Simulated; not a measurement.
# S4Ba2Co2, r2SCAN with spin-orbit coupling: a self-consistent calculation at fixed positions

Program: an electronic-structure code (development build), plane waves with its own PAW datasets. The cell is a known structure type with other elements put in, at an estimated volume. It was generated, and needn't be a real material.

## Input

Lengths are in Å, energies in eV and positions fractional. Keys for the starting density, mixing and convergence are left out.

```yaml
crystal:
  lattice:
    - [4.458155, 0.0, 0.0]
    - [0.0, 4.458155, 0.0]
    - [0.0, 0.0, 8.949519]
  atoms:
    - { symbol: S, position: [0.75, 0.25, 0.5] }
    - { symbol: S, position: [0.25, 0.75, 0.5] }
    - { symbol: S, position: [0.25, 0.25, 0.1528] }
    - { symbol: S, position: [0.75, 0.75, 0.8472] }
    - { symbol: Ba, position: [0.25, 0.25, 0.8048] }
    - { symbol: Ba, position: [0.75, 0.75, 0.1952] }
    - { symbol: Co, position: [0.25, 0.25, 0.4135], spin: 3, spin_axis: [0.0, 0.0, 1.0] }
    - { symbol: Co, position: [0.75, 0.75, 0.5865], spin: -3, spin_axis: [0.0, 0.0, 1.0] }
kpoints:
  mp_grid: { grid: [4, 4, 2], shift: [0.5, 0.5, 0.0] }
magnetization:
  noncollinear: true
  spin_orbit: true
scf:
  occupations: { method: cold, width: 0.104 }
hamiltonian:
  pseudopotentials: { kind: paw_fr }
  xc: r2scan
basis:
  ecutwfc: 500
```

## Result

- Free energy: -25795.4767 eV per cell, -3224.4346 eV per atom (its zero depends on the PAW datasets)
- Energy extrapolated to zero smearing: -25795.4739 eV per cell
- Valence electrons: 78
- k-points at the start of the run: 6
- Spin: spinor wavefunctions
- Total spin moment of the cell: about (0.0, 0.0, 0.0) μB

Electrons near each atom are the smooth valence density's integral over a sphere (radii in Å: S 1.32, Ba 1.40, Co 1.39). The spheres may overlap, only waves up to 11 Å⁻¹ are summed, and the values aren't ionic charges. The spin moments are the program's own, under a smooth weight round each atom that overlaps its neighbours', so an atom can show some of a neighbour's spin and they needn't add up to the total.

| Atom | Electrons | Spin moment (x, y, z), μB |
|---|---|---|
| S 1 | 5.50 | 0.00, 0.00, 0.00 |
| S 2 | 5.50 | 0.00, 0.00, 0.00 |
| S 3 | 5.41 | 0.00, 0.00, 0.09 |
| S 4 | 5.41 | 0.00, 0.00, -0.09 |
| Ba 5 | 7.39 | 0.00, 0.00, 0.01 |
| Ba 6 | 7.39 | 0.00, 0.00, -0.01 |
| Co 7 | 16.62 | 0.00, 0.00, 1.87 |
| Co 8 | 16.62 | 0.00, 0.00, -1.87 |

Long-wave Fourier components of the smooth valence density, as its integral over the cell times exp(-iG·r), in electrons:

| h k l | d, Å | Re | Im |
|---|---|---|---|
| 0 0 1 | 8.950 | -26.7 | 0.00 |
| 0 0 2 | 4.475 | 9.97 | 0.00 |
| 0 1 1 | 3.990 | -11.3 | 0.00 |
| 0 1 -1 | 3.990 | 11.3 | 0.00 |
| 1 0 1 | 3.990 | -11.3 | 0.00 |
| 1 0 -1 | 3.990 | 11.3 | 0.00 |
| 0 1 2 | 3.158 | 22.0 | 0.00 |
| 0 1 -2 | 3.158 | -22.0 | 0.00 |
| 1 0 2 | 3.158 | 22.0 | 0.00 |
| 1 0 -2 | 3.158 | -22.0 | 0.00 |
| 1 1 0 | 3.152 | -33.2 | 0.00 |
| 1 -1 0 | 3.152 | 33.2 | 0.00 |
| 0 0 3 | 2.983 | -14.6 | 0.00 |
| 1 1 1 | 2.973 | 10.8 | 0.00 |

A later search on this cell and these settings reached a lower state, so the state above isn't the ground state.
